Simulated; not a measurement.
# Mo6S12, PBE: a self-consistent calculation at fixed positions

Program: an electronic-structure code (development build), plane waves with its own PAW datasets. The cell is a slab in vacuum. It was generated, and needn't be a real material.

## Input

Lengths are in Å, energies in eV and positions fractional. Keys for the starting density, mixing and convergence are left out.

```yaml
crystal:
  lattice:
    - [12.810155, 0.0, 0.0]
    - [0.447483, -3.202742, 0.0]
    - [0.0, 0.0, 18.67288]
  atoms:
    - { symbol: Mo, position: [0.249634, 0.39109, 0.00557] }
    - { symbol: Mo, position: [0.302751, 0.773922, 0.155853] }
    - { symbol: Mo, position: [0.370881, 0.291059, 0.304916] }
    - { symbol: Mo, position: [0.818162, 0.035089, 0.13478] }
    - { symbol: Mo, position: [0.86445, 0.518675, 0.285906] }
    - { symbol: Mo, position: [0.917725, 0.993558, 0.418226] }
    - { symbol: S, position: [0.670736, 0.582021, 0.097093] }
    - { symbol: S, position: [0.719371, 0.060572, 0.246369] }
    - { symbol: S, position: [0.780475, 0.545321, 0.390868] }
    - { symbol: S, position: [0.158622, 0.873975, 0.077194] }
    - { symbol: S, position: [0.22013, 0.332595, 0.22447] }
    - { symbol: S, position: [0.269388, 0.795721, 0.370228] }
    - { symbol: S, position: [0.906702, 0.489457, 0.064574] }
    - { symbol: S, position: [0.95678, 0.026444, 0.206389] }
    - { symbol: S, position: [0.01932, 0.400395, 0.358433] }
    - { symbol: S, position: [0.392665, 0.791219, 0.042999] }
    - { symbol: S, position: [0.462041, 0.232796, 0.18412] }
    - { symbol: S, position: [0.517936, 0.669991, 0.336738] }
kpoints:
  mp_grid: { grid: [2, 6, 1], shift: [0.0, 0.5, 0.0] }
magnetization:
  spin_polarized: false
scf:
  occupations: { method: fermi_dirac }
  lower_state_search: "off"
hamiltonian:
  pseudopotentials: { kind: paw }
  xc: pbe
basis:
  ecutwfc: 420
```

## Result

- Free energy: -40565.3547 eV per cell, -2253.6308 eV per atom (its zero depends on the PAW datasets)
- Energy extrapolated to zero smearing: -40565.1779 eV per cell
- Valence electrons: 156
- k-points at the start of the run: 6
- Spin: not polarised

Electrons near each atom are the smooth valence density's integral over a sphere (radii in Å: Mo 1.40, S 1.32). The spheres may overlap, only waves up to 11 Å⁻¹ are summed, and the values aren't ionic charges.

| Atom | Electrons |
|---|---|
| Mo 1 | 12.57 |
| Mo 2 | 12.87 |
| Mo 3 | 12.63 |
| Mo 4 | 12.85 |
| Mo 5 | 12.88 |
| Mo 6 | 12.74 |
| S 7 | 5.12 |
| S 8 | 5.29 |
| S 9 | 5.56 |
| S 10 | 5.53 |
| S 11 | 5.57 |
| S 12 | 5.32 |
| S 13 | 5.34 |
| S 14 | 5.54 |
| S 15 | 5.53 |
| S 16 | 5.33 |
| S 17 | 5.18 |
| S 18 | 5.15 |

Long-wave Fourier components of the smooth valence density, as its integral over the cell times exp(-iG·r), in electrons:

| h k l | d, Å | Re | Im |
|---|---|---|---|
| 0 0 1 | 18.673 | 21.6 | -106 |
| 1 0 0 | 12.687 | 13.4 | -6.96 |
| 1 0 1 | 10.494 | -5.81 | -25.1 |
| 1 0 -1 | 10.494 | -11.2 | -12.0 |
| 0 0 2 | 9.336 | -17.1 | -5.04 |
| 1 0 2 | 7.520 | 2.20 | -2.17 |
| 1 0 -2 | 7.520 | 11.1 | -15.5 |
| 2 0 0 | 6.343 | -27.4 | 53.1 |
| 0 0 3 | 6.224 | 16.9 | -20.9 |
| 2 0 1 | 6.006 | 15.2 | 10.3 |
| 2 0 -1 | 6.006 | -64.2 | -17.7 |
| 1 0 3 | 5.588 | 3.18 | -25.6 |
| 1 0 -3 | 5.588 | -8.42 | -1.08 |
| 2 0 2 | 5.247 | -9.32 | 5.09 |

This state isn't known to be the ground state.
